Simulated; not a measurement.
# Se6Tb3Rb3, PBE: a self-consistent calculation at fixed positions

Program: an electronic-structure code (development build), plane waves with its own PAW datasets. The cell is a slab in vacuum. It was generated, and needn't be a real material.

## Input

Lengths are in Å, energies in eV and positions fractional. Keys for the starting density, mixing and convergence are left out.

```yaml
crystal:
  lattice:
    - [4.239295, 0.0, 0.0]
    - [-2.405192, 7.846714, 0.0]
    - [0.0, 0.0, 19.535689]
  atoms:
    - { symbol: Se, position: [0.396997, 0.694453, 0.070089] }
    - { symbol: Se, position: [0.93282, 0.608819, 0.242523] }
    - { symbol: Se, position: [0.334851, 0.589885, 0.424531] }
    - { symbol: Se, position: [0.247032, 0.248561, 0.158832] }
    - { symbol: Se, position: [0.654584, 0.18458, 0.342796] }
    - { symbol: Se, position: [0.169937, 0.149678, 0.523878] }
    - { symbol: Tb, position: [0.790802, 0.477354, 0.127956] }
    - { symbol: Tb, position: [0.316253, 0.392903, 0.288942] }
    - { symbol: Tb, position: [0.780841, 0.342996, 0.468167] }
    - { symbol: Rb, position: [0.082694, 0.996063, 0.028156] }
    - { symbol: Rb, position: [0.566283, 0.948492, 0.199561] }
    - { symbol: Rb, position: [0.005666, 0.889863, 0.383926] }
kpoints:
  mp_grid: { grid: [5, 3, 1], shift: [0.0, 0.5, 0.0] }
magnetization:
  spin_polarized: false
scf:
  occupations: { method: fermi_dirac }
  lower_state_search: "off"
hamiltonian:
  pseudopotentials: { kind: paw }
  xc: pbe
basis:
  ecutwfc: 420
```

## Result

- Free energy: -72448.6529 eV per cell, -6037.3877 eV per atom (its zero depends on the PAW datasets)
- Energy extrapolated to zero smearing: -72447.4012 eV per cell
- Valence electrons: 180
- k-points at the start of the run: 8
- Spin: not polarised

Electrons near each atom are the smooth valence density's integral over a sphere (radii in Å: Se 1.40, Tb 1.40, Rb 1.40). The spheres may overlap, only waves up to 11 Å⁻¹ are summed, and the values aren't ionic charges.

| Atom | Electrons |
|---|---|
| Se 1 | 15.03 |
| Se 2 | 15.23 |
| Se 3 | 15.01 |
| Se 4 | 15.22 |
| Se 5 | 15.17 |
| Se 6 | 14.93 |
| Tb 7 | 17.00 |
| Tb 8 | 16.85 |
| Tb 9 | 16.82 |
| Rb 10 | 7.47 |
| Rb 11 | 7.50 |
| Rb 12 | 7.50 |

Long-wave Fourier components of the smooth valence density, as the integral over the cell of the density times exp(-iG·r), in electrons:

| h k l | d, Å | Re | Im |
|---|---|---|---|
| 0 0 1 | 19.536 | -20.0 | -105 |
| 0 0 2 | 9.768 | 7.72 | -7.50 |
| 0 1 0 | 7.847 | -33.7 | -29.1 |
| 0 1 1 | 7.281 | -12.5 | 60.4 |
| 0 1 -1 | 7.281 | 12.4 | -0.85 |
| 0 0 3 | 6.512 | -24.3 | -26.3 |
| 0 1 2 | 6.117 | 17.5 | 2.84 |
| 0 1 -2 | 6.117 | 6.85 | -3.36 |
| 0 1 3 | 5.011 | 26.3 | 29.2 |
| 0 1 -3 | 5.011 | 1.13 | 8.65 |
| 0 0 4 | 4.884 | 3.52 | -2.42 |
| 0 1 4 | 4.146 | -0.81 | -13.4 |
| 0 1 -4 | 4.146 | 3.13 | 8.76 |
| 1 -1 0 | 4.128 | 2.05 | -4.79 |

This state isn't known to be the ground state. Spin polarisation was switched off, and a magnetic state may lie much lower.
